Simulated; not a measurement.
# Ag2La2Sb4, a composed functional: a self-consistent calculation at fixed positions

Program: an electronic-structure code (development build), plane waves with its own PAW datasets. The cell is a slab in vacuum. It was generated, and needn't be a real material.

## Input

Lengths are in Å, energies in eV and positions fractional. Keys for the starting density, mixing and convergence are left out.

```yaml
crystal:
  lattice:
    - [4.417176, 0.0, 0.0]
    - [-0.044839, -4.352737, 0.0]
    - [0.0, 0.0, 19.220609]
  atoms:
    - { symbol: Ag, position: [0.721736, 0.252549, 0.059892] }
    - { symbol: Ag, position: [0.274721, 0.778608, 0.071111] }
    - { symbol: La, position: [0.239722, 0.217467, 0.192384] }
    - { symbol: La, position: [0.770671, 0.666834, 0.4976] }
    - { symbol: Sb, position: [0.246209, 0.224832, 0.445845] }
    - { symbol: Sb, position: [0.753612, 0.720733, 0.243632] }
    - { symbol: Sb, position: [0.769023, 0.226958, 0.346029] }
    - { symbol: Sb, position: [0.24237, 0.736538, 0.345726] }
kpoints:
  mp_grid: { grid: [4, 4, 1], shift: [0.5, 0.5, 0.0] }
magnetization:
  spin_polarized: false
scf:
  occupations: { method: gaussian, width: 0.0104 }
  lower_state_search: "off"
hamiltonian:
  pseudopotentials: { kind: paw }
  xc: { exchange: { pbe: 0.31, rpw86: 0.69 }, correlation: lda }
basis:
  ecutwfc: 420
```

## Result

- Free energy: -54365.9421 eV per cell, -6795.7428 eV per atom (its zero depends on the PAW datasets)
- Energy extrapolated to zero smearing: -54365.9414 eV per cell
- Valence electrons: 120
- k-points at the start of the run: 8
- Spin: not polarised

Electrons near each atom are the smooth valence density's integral over a sphere (radii in Å: Ag 1.40, La 1.40, Sb 1.40). The spheres may overlap, only waves up to 11 Å⁻¹ are summed, and the values aren't ionic charges.

| Atom | Electrons |
|---|---|
| Ag 1 | 17.93 |
| Ag 2 | 17.97 |
| La 3 | 8.27 |
| La 4 | 8.26 |
| Sb 5 | 13.42 |
| Sb 6 | 13.38 |
| Sb 7 | 13.28 |
| Sb 8 | 13.28 |

Long-wave Fourier components of the smooth valence density, as the integral over the cell of the density times exp(-iG·r), in electrons:

| h k l | d, Å | Re | Im |
|---|---|---|---|
| 0 0 1 | 19.221 | -2.48 | -69.2 |
| 0 0 2 | 9.610 | 14.0 | 1.34 |
| 0 0 3 | 6.407 | 12.1 | -33.2 |
| 0 0 4 | 4.805 | 2.33 | -26.3 |
| 1 0 0 | 4.417 | -1.42 | -0.30 |
| 0 1 0 | 4.353 | 1.02 | -1.03 |
| 1 0 1 | 4.305 | -5.99 | 2.81 |
| 1 0 -1 | 4.305 | -7.40 | 3.39 |
| 0 1 1 | 4.245 | 6.43 | 1.48 |
| 0 1 -1 | 4.245 | 0.97 | 4.05 |
| 1 0 2 | 4.013 | -1.46 | -2.32 |
| 1 0 -2 | 4.013 | -5.73 | -12.8 |
| 0 1 2 | 3.965 | 5.53 | -12.5 |
| 0 1 -2 | 3.965 | -4.00 | -10.4 |

This state isn't known to be the ground state.
